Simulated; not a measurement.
# GeCNH7, BLYP: a self-consistent calculation at fixed positions

Program: an electronic-structure code (development build), plane waves with its own PAW datasets. The system is an isolated atom, molecule or cluster in a periodic box.

## Input

Lengths are in Å, energies in eV and positions fractional. Keys for the starting density, mixing and convergence are left out.

```yaml
crystal:
  lattice:
    - [12.45317, 0.0, 0.0]
    - [0.0, 11.523526, 0.0]
    - [0.0, 0.0, 11.384421]
  atoms:
    - { symbol: Ge, position: [0.57308098, 0.494488839, 0.488402671] }
    - { symbol: C, position: [0.424281499, 0.561639928, 0.473677033] }
    - { symbol: "N", position: [0.351343701, 0.481221593, 0.445751712] }
    - { symbol: H, position: [0.566983499, 0.37968785, 0.42659739] }
    - { symbol: H, position: [0.648656299, 0.572309996, 0.437580402] }
    - { symbol: H, position: [0.588001538, 0.466357981, 0.615672784] }
    - { symbol: H, position: [0.42488187, 0.62031215, 0.410157157] }
    - { symbol: H, position: [0.41128242, 0.615974033, 0.560352246] }
    - { symbol: H, position: [0.361172817, 0.411248935, 0.527605342] }
    - { symbol: H, position: [0.36501386, 0.431118195, 0.384327216] }
kpoints:
  mp_grid: { grid: [1, 1, 1], shift: [0.0, 0.0, 0.0] }
magnetization:
  spin_polarized: false
scf:
  occupations: { method: fixed }
  lower_state_search: "off"
hamiltonian:
  pseudopotentials: { kind: paw }
  xc: blyp
basis:
  ecutwfc: 420
```

## Result

- Free energy: -5051.9083 eV per cell, -505.1908 eV per atom (its zero depends on the PAW datasets)
- Valence electrons: 30
- k-points at the start of the run: 1
- Spin: not polarised

Electrons near each atom are the smooth valence density's integral over a sphere (radii in Å: Ge 1.40, C 1.06, N 1.02, H 0.66). The spheres may overlap, only waves up to 11 Å⁻¹ are summed, and the values aren't ionic charges.

| Atom | Electrons |
|---|---|
| Ge 1 | 13.77 |
| C 2 | 4.84 |
| N 3 | 5.55 |
| H 4 | 0.72 |
| H 5 | 0.77 |
| H 6 | 0.72 |
| H 7 | 1.03 |
| H 8 | 0.79 |
| H 9 | 0.68 |
| H 10 | 1.17 |

Long-wave Fourier components of the smooth valence density, as its integral over the cell times exp(-iG·r), in electrons:

| h k l | d, Å | Re | Im |
|---|---|---|---|
| 1 0 0 | 12.453 | -23.7 | -0.39 |
| 0 1 0 | 11.524 | -27.6 | 0.39 |
| 0 0 1 | 11.384 | -27.8 | -4.04 |
| 1 1 0 | 8.458 | 22.3 | -0.48 |
| 1 -1 0 | 8.458 | 21.4 | 0.56 |
| 1 0 1 | 8.402 | 20.6 | 2.96 |
| 1 0 -1 | 8.402 | 23.5 | -2.71 |
| 0 1 1 | 8.099 | 25.7 | 3.20 |
| 0 1 -1 | 8.099 | 25.7 | -4.07 |
| 1 1 1 | 6.789 | -19.4 | -1.60 |
| 1 1 -1 | 6.789 | -22.2 | 3.07 |
| 1 -1 1 | 6.789 | -18.6 | -3.05 |
| 1 -1 -1 | 6.789 | -21.3 | 2.38 |
| 2 0 0 | 6.227 | 9.61 | -2.07 |

This state isn't known to be the ground state.
